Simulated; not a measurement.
# B6Cr2Th, r2SCAN: a self-consistent calculation at fixed positions

Program: an electronic-structure code (development build), plane waves with its own PAW datasets. The cell is strained, with displaced atoms. It was generated, and needn't be a real material.

## Input

Lengths are in Å, energies in eV and positions fractional. Keys for the starting density, mixing and convergence are left out.

```yaml
crystal:
  lattice:
    - [-1.589086, 3.392598, 4.262983]
    - [3.168327, -0.013868, 0.007211]
    - [1.560142, 3.275802, -4.181874]
  atoms:
    - { symbol: B, position: [0.540918, 0.285292, 0.907079] }
    - { symbol: B, position: [0.074053, 0.281977, 0.453522] }
    - { symbol: B, position: [0.455639, 0.722813, 0.066847] }
    - { symbol: B, position: [0.916397, 0.688148, 0.523276] }
    - { symbol: Cr, position: [0.315324, 0.897226, 0.621104] }
    - { symbol: Cr, position: [0.679197, 0.180896, 0.338776] }
    - { symbol: Th, position: [0.997854, 0.97454, 0.98771] }
    - { symbol: B, position: [0.638944, 0.481561, 0.64084] }
    - { symbol: B, position: [0.359151, 0.518448, 0.333985] }
kpoints:
  mp_grid: { grid: [4, 6, 4], shift: [0.0, 0.5, 0.0] }
magnetization:
  spin_polarized: false
scf:
  occupations: { method: fermi_dirac, width: 0.0446 }
  lower_state_search: "off"
hamiltonian:
  pseudopotentials: { kind: paw }
  xc: r2scan
basis:
  ecutwfc: 500
```

## Result

- Free energy: -20952.9239 eV per cell, -2328.1027 eV per atom (its zero depends on the PAW datasets)
- Energy extrapolated to zero smearing: -20952.9150 eV per cell
- Valence electrons: 58
- k-points at the start of the run: 48
- Spin: not polarised

Electrons near each atom are the smooth valence density's integral over a sphere (radii in Å: B 1.15, Cr 1.40, Th 1.40). The spheres may overlap, only waves up to 11 Å⁻¹ are summed, and the values aren't ionic charges.

| Atom | Electrons |
|---|---|
| B 1 | 3.28 |
| B 2 | 3.37 |
| B 3 | 3.27 |
| B 4 | 3.33 |
| Cr 5 | 14.22 |
| Cr 6 | 14.14 |
| Th 7 | 8.70 |
| B 8 | 3.36 |
| B 9 | 3.35 |

Long-wave Fourier components of the smooth valence density, as the integral over the cell of the density times exp(-iG·r), in electrons:

| h k l | d, Å | Re | Im |
|---|---|---|---|
| 1 0 0 | 5.297 | -5.33 | -0.01 |
| 0 0 1 | 5.173 | -10.3 | -1.51 |
| 1 0 -1 | 4.225 | -5.36 | 0.72 |
| 1 0 1 | 3.333 | 16.7 | 2.52 |
| 0 1 0 | 2.971 | 11.0 | -2.37 |
| 1 -1 -1 | 2.962 | 5.81 | 0.70 |
| 1 -1 0 | 2.871 | -12.0 | -5.23 |
| 0 1 1 | 2.852 | -12.2 | 3.25 |
| 2 0 0 | 2.648 | -5.75 | -0.20 |
| 2 0 -1 | 2.618 | 18.3 | -1.63 |
| 0 0 2 | 2.587 | 1.59 | -0.12 |
| 1 0 -2 | 2.572 | 18.0 | -4.05 |
| 2 -1 -1 | 2.382 | 13.3 | 1.21 |
| 1 1 0 | 2.380 | 9.73 | -1.44 |

This state isn't known to be the ground state. Spin polarisation was switched off, and a magnetic state may lie much lower.
